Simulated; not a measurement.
# Ge2GdV2, PBEsol with spin-orbit coupling: a self-consistent calculation at fixed positions

Program: an electronic-structure code (development build), plane waves with its own PAW datasets. The cell is a known structure type with other elements put in, then strained and with its atoms displaced. It was generated, and needn't be a real material.

## Input

Lengths are in Å, energies in eV and positions fractional. Keys for the starting density, mixing and convergence are left out.

```yaml
crystal:
  lattice:
    - [0.01154, 4.042227, 0.000405]
    - [4.052072, 0.01154, 0.003506]
    - [2.027158, 2.026347, -5.369717]
  atoms:
    - { symbol: Ge, position: [0.432965, 0.406768, 0.22845] }
    - { symbol: Ge, position: [0.607089, 0.612984, 0.765961] }
    - { symbol: Gd, position: [0.033436, 0.0081, 0.970849] }
    - { symbol: V, position: [0.708623, 0.221536, 0.474903] }
    - { symbol: V, position: [0.247669, 0.727675, 0.499109] }
kpoints:
  mp_grid: { grid: [5, 5, 4], shift: [0.5, 0.0, 0.5] }
magnetization:
  noncollinear: true
  spin_orbit: true
scf:
  occupations: { method: fermi_dirac, width: 0.0733 }
hamiltonian:
  pseudopotentials: { kind: paw_fr }
  xc: pbesol
basis:
  ecutwfc: 420
```

## Result

- Free energy: -23511.1739 eV per cell, -4702.2348 eV per atom (its zero depends on the PAW datasets)
- Energy extrapolated to zero smearing: -23511.0357 eV per cell
- Valence electrons: 72
- k-points at the start of the run: 50
- Spin: spinor wavefunctions, with every site's spin moment under 0.01 μB

Electrons near each atom are the smooth valence density's integral over a sphere (radii in Å: Ge 1.40, Gd 1.40, V 1.40). The spheres may overlap, only waves up to 11 Å⁻¹ are summed, and the values aren't ionic charges.

| Atom | Electrons |
|---|---|
| Ge 1 | 13.61 |
| Ge 2 | 13.40 |
| Gd 3 | 15.88 |
| V 4 | 12.53 |
| V 5 | 12.35 |

Long-wave Fourier components of the smooth valence density, as its integral over the cell times exp(-iG·r), in electrons:

| h k l | d, Å | Re | Im |
|---|---|---|---|
| 0 0 1 | 5.372 | -4.76 | 0.94 |
| 0 1 0 | 3.793 | -4.53 | 0.49 |
| 0 1 1 | 3.789 | -4.54 | 1.90 |
| 1 0 0 | 3.784 | -8.68 | -0.59 |
| 1 0 1 | 3.783 | 2.92 | 1.95 |
| 1 1 1 | 2.870 | 13.5 | -9.77 |
| 1 -1 0 | 2.854 | 12.7 | -2.45 |
| 0 0 2 | 2.686 | 5.97 | 5.23 |
| 0 1 -1 | 2.686 | 19.2 | -2.88 |
| 0 1 2 | 2.681 | 23.0 | 3.40 |
| 1 0 -1 | 2.681 | 17.0 | -4.70 |
| 1 0 2 | 2.680 | 18.1 | -1.00 |
| 1 1 0 | 2.533 | 28.6 | 0.77 |
| 1 1 2 | 2.530 | 18.8 | 7.49 |

A later search on this cell and these settings reached a state 1195 meV per atom lower, so the state above isn't the ground state.
